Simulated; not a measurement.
# Nb2S2C, PBE: a self-consistent calculation at fixed positions

Program: an electronic-structure code (development build), plane waves with its own PAW datasets. The cell is disordered. It was generated, and needn't be a real material.

## Input

Lengths are in Å, energies in eV and positions fractional. Keys for the starting density, mixing and convergence are left out.

```yaml
crystal:
  lattice:
    - [4.418256, 0.169469, -0.700145]
    - [-0.409612, 4.732255, -0.345993]
    - [1.028756, -0.897607, 4.231396]
  atoms:
    - { symbol: Nb, position: [0.396389, 0.764073, 0.886822] }
    - { symbol: Nb, position: [0.180032, 0.352803, 0.280401] }
    - { symbol: S, position: [0.595668, 0.066666, 0.480114] }
    - { symbol: S, position: [0.867637, 0.427672, 0.829975] }
    - { symbol: C, position: [0.022997, 0.868052, 0.365905] }
kpoints:
  mp_grid: { grid: [4, 4, 4], shift: [0.5, 0.5, 0.0] }
magnetization:
  spin_polarized: false
scf:
  occupations: { method: fermi_dirac }
  lower_state_search: "off"
hamiltonian:
  pseudopotentials: { kind: paw }
  xc: pbe
basis:
  ecutwfc: 420
```

## Result

- Free energy: -11155.8285 eV per cell, -2231.1657 eV per atom (its zero depends on the PAW datasets)
- Energy extrapolated to zero smearing: -11155.7466 eV per cell
- Valence electrons: 42
- k-points at the start of the run: 32
- Spin: not polarised

Electrons near each atom are the smooth valence density's integral over a sphere (radii in Å: Nb 1.40, S 1.32, C 1.06). The spheres may overlap, only waves up to 11 Å⁻¹ are summed, and the values aren't ionic charges.

| Atom | Electrons |
|---|---|
| Nb 1 | 11.10 |
| Nb 2 | 11.15 |
| S 3 | 5.35 |
| S 4 | 5.38 |
| C 5 | 3.35 |

Long-wave Fourier components of the smooth valence density, as its integral over the cell times exp(-iG·r), in electrons:

| h k l | d, Å | Re | Im |
|---|---|---|---|
| 0 1 0 | 4.558 | -2.73 | 0.73 |
| 1 0 0 | 4.465 | -0.95 | -9.42 |
| 0 0 1 | 4.247 | 1.15 | -2.30 |
| 0 1 -1 | 3.680 | 4.68 | 5.87 |
| 1 -1 0 | 3.215 | -5.58 | 9.08 |
| 1 0 1 | 3.181 | -8.76 | -8.89 |
| 1 1 0 | 3.164 | -3.55 | -3.39 |
| 1 0 -1 | 2.983 | 1.88 | 3.95 |
| 1 -1 1 | 2.940 | -1.49 | -5.63 |
| 1 1 -1 | 2.749 | -4.12 | -14.3 |
| 0 1 1 | 2.739 | -9.40 | 5.67 |
| 1 1 1 | 2.368 | 8.60 | -0.84 |
| 0 2 -1 | 2.303 | -7.55 | 1.28 |
| 1 -1 -1 | 2.302 | -3.99 | 7.95 |

This state isn't known to be the ground state.
